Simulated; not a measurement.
# Hg2AgHf, PBE: a self-consistent calculation at fixed positions

Program: an electronic-structure code (development build), plane waves with its own PAW datasets. The cell is a known structure type with other elements put in, then strained and with its atoms displaced. It was generated, and needn't be a real material.

## Input

Lengths are in Å, energies in eV and positions fractional. Keys for the starting density, mixing and convergence are left out.

```yaml
crystal:
  lattice:
    - [0.056163, 3.456849, 3.6263]
    - [3.513547, 0.000394, 3.682069]
    - [3.43583, 3.434901, 0.078111]
  atoms:
    - { symbol: Hg, position: [0.980762, 0.974411, 0.03794] }
    - { symbol: Hg, position: [0.745523, 0.697455, 0.824712] }
    - { symbol: Ag, position: [0.443991, 0.538681, 0.581139] }
    - { symbol: Hf, position: [0.256289, 0.301216, 0.238343] }
kpoints:
  mp_grid: { grid: [5, 5, 5], shift: [0.0, 0.0, 0.5] }
magnetization:
  spin_polarized: false
scf:
  occupations: { method: fermi_dirac }
  lower_state_search: "off"
hamiltonian:
  pseudopotentials: { kind: paw }
  xc: pbe
basis:
  ecutwfc: 420
```

## Result

- Free energy: -50937.8773 eV per cell, -12734.4693 eV per atom (its zero depends on the PAW datasets)
- Energy extrapolated to zero smearing: -50937.8462 eV per cell
- Valence electrons: 85
- k-points at the start of the run: 63
- Spin: not polarised

Electrons near each atom are the smooth valence density's integral over a sphere (radii in Å: Hg 1.40, Ag 1.40, Hf 1.40). The spheres may overlap, only waves up to 11 Å⁻¹ are summed, and the values aren't ionic charges.

| Atom | Electrons |
|---|---|
| Hg 1 | 18.71 |
| Hg 2 | 18.61 |
| Ag 3 | 18.15 |
| Hf 4 | 23.80 |

Long-wave Fourier components of the smooth valence density, as its integral over the cell times exp(-iG·r), in electrons:

| h k l | d, Å | Re | Im |
|---|---|---|---|
| 0 1 0 | 4.091 | -11.0 | 1.21 |
| 1 1 1 | 4.091 | 5.53 | 10.9 |
| 1 0 0 | 4.007 | -0.22 | -8.36 |
| 0 0 1 | 3.974 | 10.0 | -2.91 |
| 1 1 0 | 3.613 | -3.55 | 7.42 |
| 1 0 1 | 3.446 | -3.87 | 1.43 |
| 0 1 1 | 3.445 | -8.01 | -3.99 |
| 1 2 1 | 2.542 | 42.1 | -10.9 |
| 2 1 1 | 2.502 | 45.8 | -4.57 |
| 0 1 -1 | 2.485 | 40.9 | 8.52 |
| 1 0 -1 | 2.447 | 40.0 | 14.8 |
| 1 -1 0 | 2.444 | 42.8 | 6.61 |
| 1 1 2 | 2.428 | 39.1 | -18.9 |
| 2 2 1 | 2.185 | -10.9 | 3.36 |

This state isn't known to be the ground state.
